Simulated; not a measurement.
# BRh3Sr, r2SCAN: a self-consistent calculation at fixed positions

Program: an electronic-structure code (development build), plane waves with its own PAW datasets. The cell is a known structure type with other elements put in, then strained and with its atoms displaced. It was generated, and needn't be a real material.

## Input

Lengths are in Å, energies in eV and positions fractional. Keys for the starting density, mixing and convergence are left out.

```yaml
crystal:
  lattice:
    - [4.155045, 0.016219, 0.020763]
    - [0.016219, 4.155659, -0.04886]
    - [0.020763, -0.04886, 4.376351]
  atoms:
    - { symbol: B, position: [0.487554, 0.534776, 0.490413] }
    - { symbol: Rh, position: [0.006552, 0.486896, 0.493439] }
    - { symbol: Rh, position: [0.507081, 0.007465, 0.464278] }
    - { symbol: Rh, position: [0.485141, 0.520192, 0.99686] }
    - { symbol: Sr, position: [0.003591, 0.991627, 0.974623] }
kpoints:
  mp_grid: { grid: [4, 4, 4], shift: [0.0, 0.5, 0.5] }
magnetization:
  spin_polarized: false
scf:
  occupations: { method: fermi_dirac }
  lower_state_search: "off"
hamiltonian:
  pseudopotentials: { kind: paw }
  xc: r2scan
basis:
  ecutwfc: 500
```

## Result

- Free energy: -22958.9491 eV per cell, -4591.7898 eV per atom (its zero depends on the PAW datasets)
- Energy extrapolated to zero smearing: -22958.8845 eV per cell
- Valence electrons: 64
- k-points at the start of the run: 32
- Spin: not polarised

Electrons near each atom are the smooth valence density's integral over a sphere (radii in Å: B 1.15, Rh 1.40, Sr 1.40). The spheres may overlap, only waves up to 11 Å⁻¹ are summed, and the values aren't ionic charges.

| Atom | Electrons |
|---|---|
| B 1 | 3.39 |
| Rh 2 | 16.46 |
| Rh 3 | 16.48 |
| Rh 4 | 16.36 |
| Sr 5 | 8.32 |

Long-wave Fourier components of the smooth valence density, as its integral over the cell times exp(-iG·r), in electrons:

| h k l | d, Å | Re | Im |
|---|---|---|---|
| 0 0 1 | 4.375 | -8.65 | -2.38 |
| 1 0 0 | 4.155 | -8.71 | -1.51 |
| 0 1 0 | 4.155 | -8.59 | 0.75 |
| 0 1 -1 | 3.048 | -4.34 | 4.03 |
| 1 0 1 | 3.028 | -4.93 | 1.57 |
| 1 0 -1 | 2.998 | -5.16 | -3.56 |
| 0 1 1 | 2.979 | -4.72 | 1.31 |
| 1 1 0 | 2.950 | -4.69 | 0.12 |
| 1 -1 0 | 2.926 | -4.96 | 3.65 |
| 1 -1 1 | 2.459 | 28.5 | 3.28 |
| 1 1 -1 | 2.456 | 28.5 | -3.45 |
| 1 1 1 | 2.435 | 28.5 | 2.46 |
| 1 -1 -1 | 2.407 | 27.7 | -2.60 |
| 0 0 2 | 2.188 | 25.4 | 5.14 |

This state isn't known to be the ground state.
